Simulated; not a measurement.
# Mo2As4, RPBE: a self-consistent calculation at fixed positions

Program: an electronic-structure code (development build), plane waves with its own PAW datasets. The cell is strained, with displaced atoms. It was generated, and needn't be a real material.

## Input

Lengths are in Å, energies in eV and positions fractional. Keys for the starting density, mixing and convergence are left out.

```yaml
crystal:
  lattice:
    - [-0.026787, 3.35821, -0.048583]
    - [4.707602, -1.715904, -0.036487]
    - [-0.700381, 1.784239, -6.825273]
  atoms:
    - { symbol: Mo, position: [0.833381, 0.379178, 0.70737] }
    - { symbol: Mo, position: [0.150191, 0.621118, 0.305243] }
    - { symbol: As, position: [0.205058, 0.257278, 0.962355] }
    - { symbol: As, position: [0.893464, 0.764255, 0.0245] }
    - { symbol: As, position: [0.622169, 0.813454, 0.607419] }
    - { symbol: As, position: [0.393092, 0.185038, 0.386338] }
kpoints:
  mp_grid: { grid: [6, 4, 3], shift: [0.5, 0.0, 0.5] }
magnetization:
  spin_polarized: false
scf:
  occupations: { method: fermi_dirac }
  lower_state_search: "off"
hamiltonian:
  pseudopotentials: { kind: paw }
  xc: rpbe
basis:
  ecutwfc: 420
```

## Result

- Free energy: -29374.6633 eV per cell, -4895.7772 eV per atom (its zero depends on the PAW datasets)
- Energy extrapolated to zero smearing: -29374.6179 eV per cell
- Valence electrons: 88
- k-points at the start of the run: 36
- Spin: not polarised

Electrons near each atom are the smooth valence density's integral over a sphere (radii in Å: Mo 1.40, As 1.40). The spheres may overlap, only waves up to 11 Å⁻¹ are summed, and the values aren't ionic charges.

| Atom | Electrons |
|---|---|
| Mo 1 | 12.72 |
| Mo 2 | 12.62 |
| As 3 | 14.31 |
| As 4 | 14.15 |
| As 5 | 14.09 |
| As 6 | 14.06 |

Long-wave Fourier components of the smooth valence density, as its integral over the cell times exp(-iG·r), in electrons:

| h k l | d, Å | Re | Im |
|---|---|---|---|
| 0 0 1 | 6.807 | -1.64 | 1.00 |
| 0 1 0 | 4.676 | -5.28 | 0.01 |
| 0 1 -1 | 4.022 | -5.95 | 0.00 |
| 0 1 1 | 3.706 | 1.03 | -1.30 |
| 0 0 2 | 3.404 | 9.63 | 2.94 |
| 1 -1 1 | 3.130 | 5.43 | -2.27 |
| 1 0 0 | 3.067 | 4.09 | -2.25 |
| 1 0 1 | 3.064 | 1.84 | -4.10 |
| 1 -1 0 | 3.051 | 7.60 | -5.24 |
| 0 1 -2 | 2.874 | -8.71 | 2.78 |
| 1 -1 2 | 2.673 | 37.7 | -2.14 |
| 0 1 2 | 2.644 | 27.8 | 0.69 |
| 1 0 -1 | 2.588 | 32.7 | -2.82 |
| 1 0 2 | 2.583 | 24.3 | -3.49 |

This state isn't known to be the ground state.
